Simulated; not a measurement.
# Ta2Se8, PBE: a self-consistent calculation at fixed positions

Program: an electronic-structure code (development build), plane waves with its own PAW datasets. The cell is a known structure type with other elements put in, then strained and with its atoms displaced. It was generated, and needn't be a real material.

## Input

Lengths are in Å, energies in eV and positions fractional. Keys for the starting density, mixing and convergence are left out.

```yaml
crystal:
  lattice:
    - [6.155729, 0.095721, 0.011919]
    - [0.095721, 6.078969, -0.015782]
    - [0.012459, -0.016497, 6.329116]
  atoms:
    - { symbol: Ta, position: [0.985705, 0.019336, 0.219687] }
    - { symbol: Ta, position: [0.042718, 0.007995, 0.7213] }
    - { symbol: Se, position: [0.124518, 0.308349, 0.998651] }
    - { symbol: Se, position: [0.726455, 0.151025, 0.990723] }
    - { symbol: Se, position: [0.87167, 0.704656, 0.97878] }
    - { symbol: Se, position: [0.317203, 0.867291, 0.0066] }
    - { symbol: Se, position: [0.842424, 0.341666, 0.502703] }
    - { symbol: Se, position: [0.395092, 0.152541, 0.476235] }
    - { symbol: Se, position: [0.145658, 0.721947, 0.499761] }
    - { symbol: Se, position: [0.64358, 0.854158, 0.52659] }
kpoints:
  mp_grid: { grid: [3, 3, 3], shift: [0.0, 0.5, 0.0] }
magnetization:
  spin_polarized: false
scf:
  occupations: { method: fermi_dirac }
  lower_state_search: "off"
hamiltonian:
  pseudopotentials: { kind: paw }
  xc: pbe
basis:
  ecutwfc: 420
```

## Result

- Free energy: -63619.3187 eV per cell, -6361.9319 eV per atom (its zero depends on the PAW datasets)
- Energy extrapolated to zero smearing: -63619.2455 eV per cell
- Valence electrons: 154
- k-points at the start of the run: 14
- Spin: not polarised

Electrons near each atom are the smooth valence density's integral over a sphere (radii in Å: Ta 1.40, Se 1.40). The spheres may overlap, only waves up to 11 Å⁻¹ are summed, and the values aren't ionic charges.

| Atom | Electrons |
|---|---|
| Ta 1 | 11.48 |
| Ta 2 | 11.38 |
| Se 3 | 15.13 |
| Se 4 | 15.21 |
| Se 5 | 14.99 |
| Se 6 | 15.01 |
| Se 7 | 14.90 |
| Se 8 | 14.94 |
| Se 9 | 15.19 |
| Se 10 | 14.92 |

Long-wave Fourier components of the smooth valence density, as its integral over the cell times exp(-iG·r), in electrons:

| h k l | d, Å | Re | Im |
|---|---|---|---|
| 0 0 1 | 6.329 | 0.30 | 2.79 |
| 1 0 0 | 6.153 | 29.6 | 2.53 |
| 0 1 0 | 6.077 | 36.8 | -0.73 |
| 1 0 1 | 4.421 | 11.9 | 0.34 |
| 1 0 -1 | 4.403 | 16.5 | -2.49 |
| 0 1 -1 | 4.395 | 6.64 | -2.09 |
| 1 1 0 | 4.393 | -2.48 | -4.02 |
| 0 1 1 | 4.372 | -1.90 | -2.64 |
| 1 -1 0 | 4.258 | -15.3 | -3.86 |
| 1 1 -1 | 3.611 | 0.99 | -1.15 |
| 1 1 1 | 3.607 | 3.57 | -4.70 |
| 1 -1 1 | 3.543 | 8.44 | 9.76 |
| 1 -1 -1 | 3.522 | 7.61 | 7.91 |
| 0 0 2 | 3.164 | 74.9 | -2.34 |

This state isn't known to be the ground state.
